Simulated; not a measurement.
# I6Tl2Pb2, r2SCAN: a self-consistent calculation at fixed positions

Program: an electronic-structure code (development build), plane waves with its own PAW datasets. The cell is strained, with displaced atoms. It was generated, and needn't be a real material.

## Input

Lengths are in Å, energies in eV and positions fractional. Keys for the starting density, mixing and convergence are left out.

```yaml
crystal:
  lattice:
    - [4.589252, -0.040209, -0.032396]
    - [2.35933, -7.436008, -0.056764]
    - [0.083054, -0.064628, -11.968501]
  atoms:
    - { symbol: I, position: [0.948765, 0.174949, 0.737435] }
    - { symbol: I, position: [0.037952, 0.835989, 0.237284] }
    - { symbol: Tl, position: [0.192772, 0.518404, 0.713849] }
    - { symbol: Tl, position: [0.747788, 0.502673, 0.250757] }
    - { symbol: I, position: [0.61836, 0.747465, 0.957621] }
    - { symbol: I, position: [0.428945, 0.304848, 0.457549] }
    - { symbol: I, position: [0.329711, 0.279048, 0.068049] }
    - { symbol: I, position: [0.69261, 0.726106, 0.536232] }
    - { symbol: Pb, position: [0.994751, 0.990677, 0.005656] }
    - { symbol: Pb, position: [0.03244, 0.008767, 0.50911] }
kpoints:
  mp_grid: { grid: [4, 3, 2], shift: [0.0, 0.5, 0.5] }
magnetization:
  spin_polarized: false
scf:
  occupations: { method: fermi_dirac }
  lower_state_search: "off"
hamiltonian:
  pseudopotentials: { kind: paw }
  xc: r2scan
basis:
  ecutwfc: 500
```

## Result

- Free energy: -91933.9512 eV per cell, -9193.3951 eV per atom (its zero depends on the PAW datasets)
- Energy extrapolated to zero smearing: -91933.9512 eV per cell
- Valence electrons: 156
- k-points at the start of the run: 12
- Spin: not polarised

Electrons near each atom are the smooth valence density's integral over a sphere (radii in Å: I 1.40, Tl 1.40, Pb 1.40). The spheres may overlap, only waves up to 11 Å⁻¹ are summed, and the values aren't ionic charges.

| Atom | Electrons |
|---|---|
| I 1 | 15.11 |
| I 2 | 15.12 |
| Tl 3 | 11.15 |
| Tl 4 | 11.15 |
| I 5 | 15.14 |
| I 6 | 15.11 |
| I 7 | 15.10 |
| I 8 | 15.13 |
| Pb 9 | 11.90 |
| Pb 10 | 11.86 |

Long-wave Fourier components of the smooth valence density, as the integral over the cell of the density times exp(-iG·r), in electrons:

| h k l | d, Å | Re | Im |
|---|---|---|---|
| 0 0 1 | 11.967 | -3.78 | -3.17 |
| 0 1 0 | 7.415 | 6.09 | 1.94 |
| 0 1 1 | 6.333 | 14.9 | 4.91 |
| 0 1 -1 | 6.273 | -1.05 | 1.71 |
| 0 0 2 | 5.984 | 21.6 | -14.0 |
| 0 1 2 | 4.681 | 14.2 | 3.67 |
| 0 1 -2 | 4.632 | 22.4 | 2.73 |
| 1 1 0 | 4.405 | 4.13 | 3.36 |
| 1 0 0 | 4.362 | 15.4 | 3.87 |
| 1 1 1 | 4.156 | 6.74 | -7.21 |
| 1 1 -1 | 4.112 | -15.3 | -3.06 |
| 1 0 1 | 4.112 | -0.28 | 0.57 |
| 1 0 -1 | 4.085 | 1.01 | -9.67 |
| 0 0 3 | 3.989 | -0.32 | -1.49 |

This state isn't known to be the ground state.
